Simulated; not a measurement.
# HoH3F4Tl2, r2SCAN: a self-consistent calculation at fixed positions

Program: an electronic-structure code (development build), plane waves with its own PAW datasets. The cell is a stack of two films. It was generated, and needn't be a real material.

## Input

Lengths are in Å, energies in eV and positions fractional. Keys for the starting density, mixing and convergence are left out.

```yaml
crystal:
  lattice:
    - [3.461173, -0.105968, 0.022276]
    - [1.638815, 3.027928, 0.055012]
    - [0.084885, 0.193046, 14.096557]
  atoms:
    - { symbol: Ho, position: [0.5644, 0.373471, 0.15655] }
    - { symbol: H, position: [0.904969, 0.686292, 0.056385] }
    - { symbol: H, position: [0.945288, 0.086364, 0.283188] }
    - { symbol: H, position: [0.580092, 0.737548, 0.639135] }
    - { symbol: F, position: [0.61968, 0.756286, 0.55827] }
    - { symbol: F, position: [0.287431, 0.436073, 0.91808] }
    - { symbol: F, position: [0.943613, 0.069957, 0.364353] }
    - { symbol: F, position: [0.616149, 0.746231, 0.757324] }
    - { symbol: Tl, position: [0.327325, 0.374362, 0.458341] }
    - { symbol: Tl, position: [0.948082, 0.05892, 0.815793] }
kpoints:
  mp_grid: { grid: [6, 6, 2], shift: [0.5, 0.5, 0.5] }
magnetization:
  spin_polarized: false
scf:
  occupations: { method: fermi_dirac, width: 0.0189 }
  lower_state_search: standard
hamiltonian:
  pseudopotentials: { kind: paw }
  xc: r2scan
basis:
  ecutwfc: 500
```

## Result

- Free energy: -37527.9783 eV per cell, -3752.7978 eV per atom (its zero depends on the PAW datasets)
- Valence electrons: 78
- Spin: not polarised

Electrons near each atom are the smooth valence density's integral over a sphere (radii in Å: Ho 1.40, H 0.66, F 0.96, Tl 1.40). The spheres may overlap, only waves up to 11 Å⁻¹ are summed, and the values aren't ionic charges.

| Atom | Electrons |
|---|---|
| Ho 1 | 18.86 |
| H 2 | 0.60 |
| H 3 | 0.73 |
| H 4 | 0.61 |
| F 5 | 6.77 |
| F 6 | 6.67 |
| F 7 | 6.80 |
| F 8 | 6.79 |
| Tl 9 | 11.35 |
| Tl 10 | 11.35 |

Long-wave Fourier components of the smooth valence density, as its integral over the cell times exp(-iG·r), in electrons:

| h k l | d, Å | Re | Im |
|---|---|---|---|
| 0 0 1 | 14.091 | -0.24 | -1.73 |
| 0 0 2 | 7.046 | -4.48 | 4.08 |
| 0 0 3 | 4.697 | -29.6 | -10.7 |
| 0 0 4 | 3.523 | -8.87 | 5.50 |
| 1 0 0 | 3.094 | -12.6 | 6.15 |
| 0 1 0 | 3.076 | -7.88 | -10.1 |
| 1 0 -1 | 3.024 | -1.43 | -5.27 |
| 0 1 1 | 3.023 | -21.6 | 2.03 |
| 1 0 1 | 3.021 | -1.27 | 6.94 |
| 0 1 -1 | 2.987 | 9.25 | -14.6 |
| 1 1 0 | 2.938 | 14.0 | 8.16 |
| 1 1 1 | 2.891 | 18.8 | -7.94 |
| 1 1 -1 | 2.862 | 0.97 | 18.7 |
| 0 1 2 | 2.849 | -4.73 | 11.2 |

This state isn't known to be the ground state.
